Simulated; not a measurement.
# Fe2O2, PBE +U: a self-consistent calculation at fixed positions

Program: an electronic-structure code (development build), plane waves with its own PAW datasets. The cell is a known structure type with other elements put in, at an estimated volume. It was generated, and needn't be a real material.

## Input

Lengths are in Å, energies in eV and positions fractional. Keys for the starting density, mixing and convergence are left out.

```yaml
crystal:
  lattice:
    - [4.42761525, 2.21380763, 2.21380763]
    - [2.21380763, 4.42761525, 2.21380763]
    - [2.21380763, 2.21380763, 4.42761525]
  atoms:
    - { symbol: Fe, position: [0.0, 0.0, 0.0], spin: 4.0 }
    - { symbol: Fe, position: [0.5, 0.5, 0.5], spin: 4.0 }
    - { symbol: O, position: [0.25, 0.25, 0.25] }
    - { symbol: O, position: [0.75, 0.75, 0.75] }
kpoints:
  mp_grid: { grid: [7, 7, 7], shift: [0.5, 0.5, 0.5] }
magnetization:
  spin_polarized: true
scf:
  occupations: { method: fermi_dirac, width: 0.0838 }
  lower_state_search: full
hamiltonian:
  pseudopotentials: { kind: paw }
  xc: pbe
  hubbard:
    projectors: all-electron-ortho-atomic
    sites: [{ species: Fe, l: d, u_eff: 3.75 }]
basis:
  ecutwfc: 420
```

## Result

- Free energy: -10092.1841 eV per cell, -2523.0460 eV per atom (its zero depends on the PAW datasets)
- Energy extrapolated to zero smearing: -10092.1841 eV per cell
- Valence electrons: 44
- k-points at the start of the run: 172 (the crystal's symmetry wasn't imposed)
- Spin: collinear
- Total spin moment of the cell: about 0.0 μB

Electrons near each atom are the smooth valence density's integral over a sphere (radii in Å: Fe 1.40, O 0.95). The spheres may overlap, only waves up to 11 Å⁻¹ are summed, and the values aren't ionic charges. The spin moments are the program's own, from other spheres that don't overlap.

| Atom | Electrons | Spin moment, μB |
|---|---|---|
| Fe 1 | 15.26 | -3.46 |
| Fe 2 | 15.26 | 3.46 |
| O 3 | 5.66 | 0.00 |
| O 4 | 5.66 | 0.00 |

Long-wave Fourier components of the smooth valence density, as its integral over the cell times exp(-iG·r), in electrons:

| h k l | d, Å | Re | Im |
|---|---|---|---|
| 2 2 2 | 2.556 | 12.7 | 0.00 |
| 0 1 1 | 2.556 | 12.5 | 0.00 |
| 1 0 1 | 2.556 | 12.6 | 0.00 |
| 1 1 0 | 2.556 | 12.6 | 0.00 |
| 1 1 2 | 2.214 | 25.3 | 0.00 |
| 1 2 1 | 2.214 | 25.3 | 0.00 |
| 2 1 1 | 2.214 | 25.4 | 0.00 |
| 2 1 2 | 2.031 | -0.20 | 0.00 |
| 2 2 1 | 2.031 | 0.20 | 0.00 |
| 2 2 3 | 1.704 | -0.26 | 0.00 |
| 2 3 2 | 1.704 | 0.26 | 0.00 |
| 2 3 3 | 1.565 | 16.7 | 0.00 |
| 3 2 3 | 1.565 | 16.9 | 0.00 |
| 3 3 2 | 1.565 | 16.9 | 0.00 |

This state isn't known to be the ground state.
